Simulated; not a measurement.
# Au4U2In2, r2SCAN: a self-consistent calculation at fixed positions

Program: an electronic-structure code (development build), plane waves with its own PAW datasets. The cell matches entry 1510434 of the Crystallography Open Database, at 1.022 times its volume per atom.

## Input

Lengths are in Å, energies in eV and positions fractional. Keys for the starting density, mixing and convergence are left out.

```yaml
crystal:
  lattice:
    - [0.0, 3.5099524, 3.5099524]
    - [3.5099524, 0.0, 3.5099524]
    - [7.0199048, 7.0199048, 0.0]
  atoms:
    - { symbol: Au, position: [0.25, 0.25, 0.125] }
    - { symbol: Au, position: [0.25, 0.25, 0.625] }
    - { symbol: Au, position: [0.75, 0.75, 0.375] }
    - { symbol: Au, position: [0.75, 0.75, 0.875] }
    - { symbol: U, position: [0.5, 0.5, 0.25], spin: 2.0 }
    - { symbol: U, position: [0.5, 0.5, 0.75], spin: -2.0 }
    - { symbol: In, position: [0.0, 0.0, 0.0] }
    - { symbol: In, position: [0.0, 0.0, 0.5] }
kpoints:
  mp_grid: { grid: [5, 5, 3], shift: [0.5, 0.5, 0.5] }
magnetization:
  spin_polarized: true
scf:
  occupations: { method: fermi_dirac, width: 0.0136 }
hamiltonian:
  pseudopotentials: { kind: paw }
  xc: r2scan
basis:
  ecutwfc: 500
```

## Result

- Free energy: -92079.5511 eV per cell, -11509.9439 eV per atom (its zero depends on the PAW datasets)
- Energy extrapolated to zero smearing: -92079.5500 eV per cell
- Valence electrons: 130
- k-points at the start of the run: 38 (the crystal's symmetry wasn't imposed)
- Spin: collinear
- Total spin moment of the cell: about 0.0 μB

Electrons near each atom are the smooth valence density's integral over a sphere (radii in Å: Au 1.40, U 1.40, In 1.40). The spheres may overlap, only waves up to 11 Å⁻¹ are summed, and the values aren't ionic charges. The spin moments are the program's own, from other spheres that don't overlap.

| Atom | Electrons | Spin moment, μB |
|---|---|---|
| Au 1 | 17.96 | 0.00 |
| Au 2 | 17.96 | 0.00 |
| Au 3 | 17.96 | 0.00 |
| Au 4 | 17.96 | 0.00 |
| U 5 | 10.89 | 2.46 |
| U 6 | 10.89 | -2.46 |
| In 7 | 11.46 | 0.00 |
| In 8 | 11.46 | 0.00 |

Long-wave Fourier components of the smooth valence density, as the integral over the cell of the density times exp(-iG·r), in electrons:

| h k l | d, Å | Re | Im |
|---|---|---|---|
| 0 0 2 | 4.053 | 2.59 | 0.00 |
| 0 1 0 | 4.053 | 2.59 | 0.00 |
| 1 0 0 | 4.053 | 2.59 | 0.00 |
| 1 1 2 | 4.053 | 2.60 | 0.00 |
| 0 1 2 | 3.510 | -22.2 | 0.00 |
| 1 0 2 | 3.510 | -22.2 | 0.00 |
| 1 1 0 | 3.510 | -22.2 | 0.00 |
| 0 1 -2 | 2.482 | 58.6 | 0.00 |
| 1 0 -2 | 2.482 | 58.6 | 0.00 |
| 1 1 4 | 2.482 | 58.6 | 0.00 |
| 1 2 2 | 2.482 | 58.6 | 0.00 |
| 1 -1 0 | 2.482 | 58.6 | 0.00 |
| 2 1 2 | 2.482 | 58.6 | 0.00 |
| 1 2 1 | 2.373 | 0.00 | 0.02 |

This state isn't known to be the ground state. An open f shell has many self-consistent states, and a run often ends in a higher one.
